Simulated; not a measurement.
# HSiGaCa, a composed functional: a self-consistent calculation at fixed positions

Program: an electronic-structure code (development build), plane waves with its own PAW datasets. The cell matches entry 4124017 of the Crystallography Open Database, at 1.009 times its volume per atom.

## Input

Lengths are in Å, energies in eV and positions fractional. Keys for the starting density, mixing and convergence are left out.

```yaml
crystal:
  lattice:
    - [4.103905, 0.0, 0.0]
    - [-2.051952, 3.554089, 0.0]
    - [0.0, 0.0, 4.777707]
  atoms:
    - { symbol: H, position: [0.6667, 0.3333, 0.925] }
    - { symbol: Si, position: [0.3333, 0.6667, 0.4337] }
    - { symbol: Ga, position: [0.6667, 0.3333, 0.5568] }
    - { symbol: Ca, position: [0.0, 0.0, 0.0] }
kpoints:
  mp_grid: { grid: [5, 5, 4], shift: [0.0, 0.0, 0.5] }
magnetization:
  spin_polarized: false
scf:
  occupations: { method: fermi_dirac, width: 0.0467 }
  lower_state_search: "off"
hamiltonian:
  pseudopotentials: { kind: paw }
  xc: { exchange: pbe, correlation: pbe }
basis:
  ecutwfc: 420
```

## Result

- Free energy: -6253.0207 eV per cell, -1563.2552 eV per atom (its zero depends on the PAW datasets)
- Energy extrapolated to zero smearing: -6253.0206 eV per cell
- Valence electrons: 28
- k-points at the start of the run: 30
- Spin: not polarised

Electrons near each atom are the smooth valence density's integral over a sphere (radii in Å: H 0.66, Si 1.40, Ga 1.40, Ca 1.40). The spheres may overlap, only waves up to 11 Å⁻¹ are summed, and the values aren't ionic charges.

| Atom | Electrons |
|---|---|
| H 1 | 0.67 |
| Si 2 | 3.37 |
| Ga 3 | 12.25 |
| Ca 4 | 8.43 |

Long-wave Fourier components of the smooth valence density, as its integral over the cell times exp(-iG·r), in electrons:

| h k l | d, Å | Re | Im |
|---|---|---|---|
| 0 0 1 | 4.778 | -4.26 | 3.22 |
| 0 1 0 | 3.554 | 0.13 | -7.77 |
| 1 0 0 | 3.554 | 0.13 | 7.77 |
| 1 -1 0 | 3.554 | 0.12 | -7.77 |
| 0 1 1 | 2.852 | 12.9 | 4.42 |
| 0 1 -1 | 2.852 | 6.31 | 7.40 |
| 1 0 1 | 2.852 | 6.31 | -7.40 |
| 1 0 -1 | 2.852 | 12.9 | -4.42 |
| 1 -1 1 | 2.852 | 12.9 | 4.41 |
| 1 -1 -1 | 2.852 | 6.32 | 7.40 |
| 0 0 2 | 2.389 | 11.1 | -4.44 |
| 1 1 0 | 2.052 | 11.3 | 0.00 |
| 1 -2 0 | 2.052 | 11.3 | 0.00 |
| 2 -1 0 | 2.052 | 11.3 | 0.00 |

This state isn't known to be the ground state.
